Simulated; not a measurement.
# C6Ba8, PBEsol: a self-consistent calculation at fixed positions

Program: an electronic-structure code (development build), plane waves with its own PAW datasets. The cell is a known structure type with other elements put in, at an estimated volume. It was generated, and needn't be a real material.

## Input

Lengths are in Å, energies in eV and positions fractional. Keys for the starting density, mixing and convergence are left out.

```yaml
crystal:
  lattice:
    - [-4.658568, 4.658568, 4.658568]
    - [4.658568, -4.658568, 4.658568]
    - [4.658568, 4.658568, -4.658568]
  atoms:
    - { symbol: C, position: [0.25, 0.625, 0.375] }
    - { symbol: C, position: [0.375, 0.25, 0.625] }
    - { symbol: C, position: [0.75, 0.875, 0.125] }
    - { symbol: C, position: [0.125, 0.75, 0.875] }
    - { symbol: C, position: [0.625, 0.375, 0.25] }
    - { symbol: C, position: [0.875, 0.125, 0.75] }
    - { symbol: Ba, position: [0.146, 0.146, 0.146] }
    - { symbol: Ba, position: [0.854, 0.5, 0.0] }
    - { symbol: Ba, position: [0.5, 0.0, 0.354] }
    - { symbol: Ba, position: [0.0, 0.854, 0.5] }
    - { symbol: Ba, position: [0.354, 0.5, 0.0] }
    - { symbol: Ba, position: [0.646, 0.646, 0.646] }
    - { symbol: Ba, position: [0.0, 0.354, 0.5] }
    - { symbol: Ba, position: [0.5, 0.0, 0.854] }
kpoints:
  mp_grid: { grid: [3, 3, 3], shift: [0.5, 0.5, 0.5] }
magnetization:
  spin_polarized: false
scf:
  occupations: { method: methfessel_paxton, width: 0.065 }
  lower_state_search: "off"
hamiltonian:
  pseudopotentials: { kind: paw }
  xc: pbesol
total_charge: -1
basis:
  ecutwfc: 420
```

## Result

- Free energy: -48357.2496 eV per cell, -3454.0893 eV per atom (its zero depends on the PAW datasets)
- Energy extrapolated to zero smearing: -48357.2514 eV per cell
- Valence electrons: 105
- k-points at the start of the run: 4
- Spin: not polarised

Electrons near each atom are the smooth valence density's integral over a sphere (radii in Å: C 1.06, Ba 1.40). The spheres may overlap, only waves up to 11 Å⁻¹ are summed, and the values aren't ionic charges.

| Atom | Electrons |
|---|---|
| C 1 | 3.21 |
| C 2 | 3.21 |
| C 3 | 3.21 |
| C 4 | 3.21 |
| C 5 | 3.21 |
| C 6 | 3.21 |
| Ba 7 | 7.40 |
| Ba 8 | 7.40 |
| Ba 9 | 7.40 |
| Ba 10 | 7.40 |
| Ba 11 | 7.40 |
| Ba 12 | 7.40 |
| Ba 13 | 7.40 |
| Ba 14 | 7.40 |

Long-wave Fourier components of the smooth valence density, as its integral over the cell times exp(-iG·r), in electrons:

| h k l | d, Å | Re | Im |
|---|---|---|---|
| 0 1 1 | 3.804 | -6.36 | -0.93 |
| 0 1 -2 | 3.804 | -6.36 | -0.93 |
| 0 2 -1 | 3.804 | 6.36 | -0.93 |
| 1 0 1 | 3.804 | -6.36 | -0.93 |
| 1 0 -2 | 3.804 | 6.36 | 0.93 |
| 1 1 0 | 3.804 | -6.36 | -0.93 |
| 1 1 -2 | 3.804 | 6.36 | 0.93 |
| 1 -2 0 | 3.804 | -6.36 | -0.93 |
| 1 -2 1 | 3.804 | 6.36 | 0.93 |
| 2 0 -1 | 3.804 | -6.36 | 0.93 |
| 2 -1 0 | 3.804 | 6.36 | -0.93 |
| 2 -1 -1 | 3.804 | 6.36 | -0.93 |
| 0 0 2 | 3.294 | 6.65 | 0.00 |
| 0 2 0 | 3.294 | 6.65 | 0.00 |

This state isn't known to be the ground state.
